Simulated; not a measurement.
# Ca2Zn2Cr2, PBE: a self-consistent calculation at fixed positions

Program: an electronic-structure code (development build), plane waves with its own PAW datasets. The cell is a known structure type with other elements put in, at an estimated volume. It was generated, and needn't be a real material.

## Input

Lengths are in Å, energies in eV and positions fractional. Keys for the starting density, mixing and convergence are left out.

```yaml
crystal:
  lattice:
    - [4.2592, 0.0, 0.0]
    - [-2.1296, 3.688577, 0.0]
    - [0.0, 0.0, 6.979415]
  atoms:
    - { symbol: Ca, position: [0.0, 0.0, 0.247] }
    - { symbol: Ca, position: [0.0, 0.0, 0.747] }
    - { symbol: Zn, position: [0.3333, 0.6667, 0.0518] }
    - { symbol: Zn, position: [0.6666, 0.3333, 0.5518] }
    - { symbol: Cr, position: [0.3333, 0.6667, 0.467], spin: 3, spin_axis: [1.0, 0.0, 0.0] }
    - { symbol: Cr, position: [0.6666, 0.3333, 0.967], spin: 3, spin_axis: [-0.5, 0.86602, 0.0] }
kpoints:
  mp_grid: { grid: [5, 5, 3], shift: [0.0, 0.0, 0.0] }
magnetization:
  noncollinear: true
  spin_orbit: false
scf:
  occupations: { method: methfessel_paxton, width: 0.1158 }
hamiltonian:
  pseudopotentials: { kind: paw }
  xc: pbe
basis:
  ecutwfc: 420
```

## Result

- Free energy: -17024.0308 eV per cell, -2837.3385 eV per atom (its zero depends on the PAW datasets)
- Energy extrapolated to zero smearing: -17024.0265 eV per cell
- Valence electrons: 72
- k-points at the start of the run: 24
- Spin: spinor wavefunctions
- Total spin moment of the cell: about (0.0, 0.0, 0.0) μB

Electrons near each atom are the smooth valence density's integral over a sphere (radii in Å: Ca 1.40, Zn 1.40, Cr 1.40). The spheres may overlap, only waves up to 11 Å⁻¹ are summed, and the values aren't ionic charges. The spin moments are the program's own, under a smooth weight round each atom that overlaps its neighbours', so an atom can show some of a neighbour's spin and they needn't add up to the total.

| Atom | Electrons | Spin moment (x, y, z), μB |
|---|---|---|
| Ca 1 | 8.67 | 0.04, -0.02, 0.00 |
| Ca 2 | 8.67 | -0.04, 0.02, 0.00 |
| Zn 3 | 11.60 | -0.04, 0.02, 0.00 |
| Zn 4 | 11.60 | 0.04, -0.02, 0.00 |
| Cr 5 | 13.24 | 2.69, -1.56, 0.00 |
| Cr 6 | 13.24 | -2.70, 1.55, 0.00 |

Long-wave Fourier components of the smooth valence density, as its integral over the cell times exp(-iG·r), in electrons:

| h k l | d, Å | Re | Im |
|---|---|---|---|
| 0 1 0 | 3.689 | -6.73 | 0.00 |
| 1 0 0 | 3.689 | -6.74 | -0.01 |
| 1 -1 0 | 3.689 | -6.74 | -0.01 |
| 0 0 2 | 3.490 | 20.8 | -3.28 |
| 0 1 1 | 3.261 | 8.40 | -2.25 |
| 0 1 -1 | 3.261 | -8.40 | -2.25 |
| 1 0 1 | 3.261 | -8.40 | 2.24 |
| 1 0 -1 | 3.261 | 8.40 | 2.25 |
| 1 -1 1 | 3.261 | 8.40 | -2.24 |
| 1 -1 -1 | 3.261 | -8.40 | -2.25 |
| 0 1 2 | 2.535 | -23.2 | 0.87 |
| 0 1 -2 | 2.535 | -23.2 | -0.87 |
| 1 0 2 | 2.535 | -23.2 | 0.87 |
| 1 0 -2 | 2.535 | -23.2 | -0.88 |

A later search on this cell and these settings reached a state 8.5 meV per atom lower, so the state above isn't the ground state.
